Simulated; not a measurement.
# K2SrAsF6, Hartree-Fock: a self-consistent calculation at fixed positions

Program: an electronic-structure code (development build), plane waves with its own PAW datasets. The cell is a known structure type with other elements put in, then strained and with its atoms displaced. It was generated, and needn't be a real material.

## Input

Lengths are in Å, energies in eV and positions fractional. Keys for the starting density, mixing and convergence are left out.

```yaml
crystal:
  lattice:
    - [0.063459, 4.039547, 4.103264]
    - [4.3109, -0.087846, 4.254569]
    - [4.237202, 4.117154, -0.014148]
  atoms:
    - { symbol: K, position: [0.235642, 0.226418, 0.268616] }
    - { symbol: K, position: [0.757584, 0.721296, 0.744075] }
    - { symbol: Sr, position: [0.516401, 0.50367, 0.49839] }
    - { symbol: As, position: [0.966526, 0.003362, 0.02778] }
    - { symbol: F, position: [0.789769, 0.221121, 0.200387] }
    - { symbol: F, position: [0.242675, 0.779257, 0.224978] }
    - { symbol: F, position: [0.219677, 0.793655, 0.767753] }
    - { symbol: F, position: [0.76555, 0.217318, 0.756609] }
    - { symbol: F, position: [0.214645, 0.245489, 0.787093] }
    - { symbol: F, position: [0.770904, 0.771354, 0.234543] }
kpoints:
  mp_grid: { grid: [3, 2, 2], shift: [0, 0, 0] }
magnetization:
  spin_polarized: false
scf:
  occupations: { method: fermi_dirac, width: 0.0351 }
hamiltonian:
  pseudopotentials: { kind: paw }
  xc: hf
basis:
  ecutwfc: 420
```

## Result

The hybrid ran on the mesh above. Its free energy and density were then corrected to a 4×4×4 mesh, by adding the change that a PBE run showed between the two meshes.

- Free energy: -16161.9913 eV per cell, -1616.1991 eV per atom (its zero depends on the PAW datasets)
- Valence electrons: 85
- k-points at the start of the run: 8
- Spin: not polarised

Electrons near each atom are the smooth valence density's integral over a sphere (radii in Å: K 1.40, Sr 1.40, As 1.40, F 0.96). The spheres may overlap, only waves up to 11 Å⁻¹ are summed, and the values aren't ionic charges.

| Atom | Electrons |
|---|---|
| K 1 | 7.86 |
| K 2 | 7.85 |
| Sr 3 | 8.29 |
| As 4 | 15.47 |
| F 5 | 6.99 |
| F 6 | 6.90 |
| F 7 | 6.89 |
| F 8 | 6.93 |
| F 9 | 6.88 |
| F 10 | 6.95 |

Long-wave Fourier components of the smooth valence density, as its integral over the cell times exp(-iG·r), in electrons:

| h k l | d, Å | Re | Im |
|---|---|---|---|
| 0 1 0 | 4.950 | 11.5 | -0.29 |
| 0 0 1 | 4.838 | 10.1 | -1.72 |
| 1 1 1 | 4.811 | 9.32 | 1.01 |
| 1 0 0 | 4.716 | 11.9 | 2.97 |
| 0 1 1 | 4.241 | 18.8 | -5.05 |
| 1 1 0 | 4.182 | 18.0 | -2.08 |
| 1 0 1 | 4.120 | 17.8 | 0.28 |
| 1 2 1 | 3.027 | 14.1 | 4.66 |
| 0 1 -1 | 2.995 | 13.7 | 2.01 |
| 1 -1 0 | 2.957 | 14.2 | 1.67 |
| 1 1 2 | 2.953 | 13.9 | -4.83 |
| 1 0 -1 | 2.930 | 14.0 | 2.73 |
| 2 1 1 | 2.878 | 12.6 | 2.81 |
| 0 2 1 | 2.581 | 2.34 | -1.32 |

This state isn't known to be the ground state.
